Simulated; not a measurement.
# Sb2Mn2Na2, a composed functional: a self-consistent calculation at fixed positions

Program: an electronic-structure code (development build), plane waves with its own PAW datasets. The cell is a known structure type with other elements put in, at an estimated volume. It was generated, and needn't be a real material.

## Input

Lengths are in Å, energies in eV and positions fractional. Keys for the starting density, mixing and convergence are left out.

```yaml
crystal:
  lattice:
    - [4.364842, 0.0, 0.0]
    - [0.0, 4.364842, 0.0]
    - [0.0, 0.0, 7.344268]
  atoms:
    - { symbol: Sb, position: [0.0, 0.5, 0.213] }
    - { symbol: Sb, position: [0.5, 0.0, 0.787] }
    - { symbol: Mn, position: [0.0, 0.0, 0.0] }
    - { symbol: Mn, position: [0.5, 0.5, 0.0] }
    - { symbol: Na, position: [0.0, 0.5, 0.64] }
    - { symbol: Na, position: [0.5, 0.0, 0.36] }
kpoints:
  mp_grid: { grid: [3, 3, 1], shift: [0, 0, 0] }
magnetization:
  spin_polarized: false
scf:
  occupations: { method: methfessel_paxton, width: 0.0895 }
hamiltonian:
  pseudopotentials: { kind: paw }
  xc: { exchange: pbe, correlation: pbe, exx: { coeff: 0.171 } }
basis:
  ecutwfc: 420
```

## Result

The hybrid ran on the mesh above. Its free energy and density were then corrected to a 4×4×3 mesh, by adding the change that a PBE run showed between the two meshes.

- Free energy: -23739.7609 eV per cell, -3956.6268 eV per atom (its zero depends on the PAW datasets)
- Valence electrons: 78
- k-points at the start of the run: 3
- Spin: not polarised

Electrons near each atom are the smooth valence density's integral over a sphere (radii in Å: Sb 1.40, Mn 1.40, Na 1.40). The spheres may overlap, only waves up to 11 Å⁻¹ are summed, and the values aren't ionic charges.

| Atom | Electrons |
|---|---|
| Sb 1 | 13.23 |
| Sb 2 | 13.23 |
| Mn 3 | 14.30 |
| Mn 4 | 14.30 |
| Na 5 | 8.27 |
| Na 6 | 8.27 |

Long-wave Fourier components of the smooth valence density, as its integral over the cell times exp(-iG·r), in electrons:

| h k l | d, Å | Re | Im |
|---|---|---|---|
| 0 0 1 | 7.344 | 23.7 | 0.00 |
| 0 1 1 | 3.752 | 0.00 | 9.26 |
| 0 1 -1 | 3.752 | 0.00 | -9.26 |
| 1 0 1 | 3.752 | 0.00 | -9.26 |
| 1 0 -1 | 3.752 | 0.00 | 9.26 |
| 0 0 2 | 3.672 | 1.92 | 0.00 |
| 1 1 0 | 3.086 | -10.6 | 0.00 |
| 1 -1 0 | 3.086 | -10.6 | 0.00 |
| 1 1 1 | 2.845 | 24.5 | 0.00 |
| 1 1 -1 | 2.845 | 24.5 | 0.00 |
| 1 -1 1 | 2.845 | 24.5 | 0.00 |
| 1 -1 -1 | 2.845 | 24.5 | 0.00 |
| 0 1 2 | 2.810 | 0.00 | 20.1 |
| 0 1 -2 | 2.810 | 0.00 | -20.1 |

This state isn't known to be the ground state.
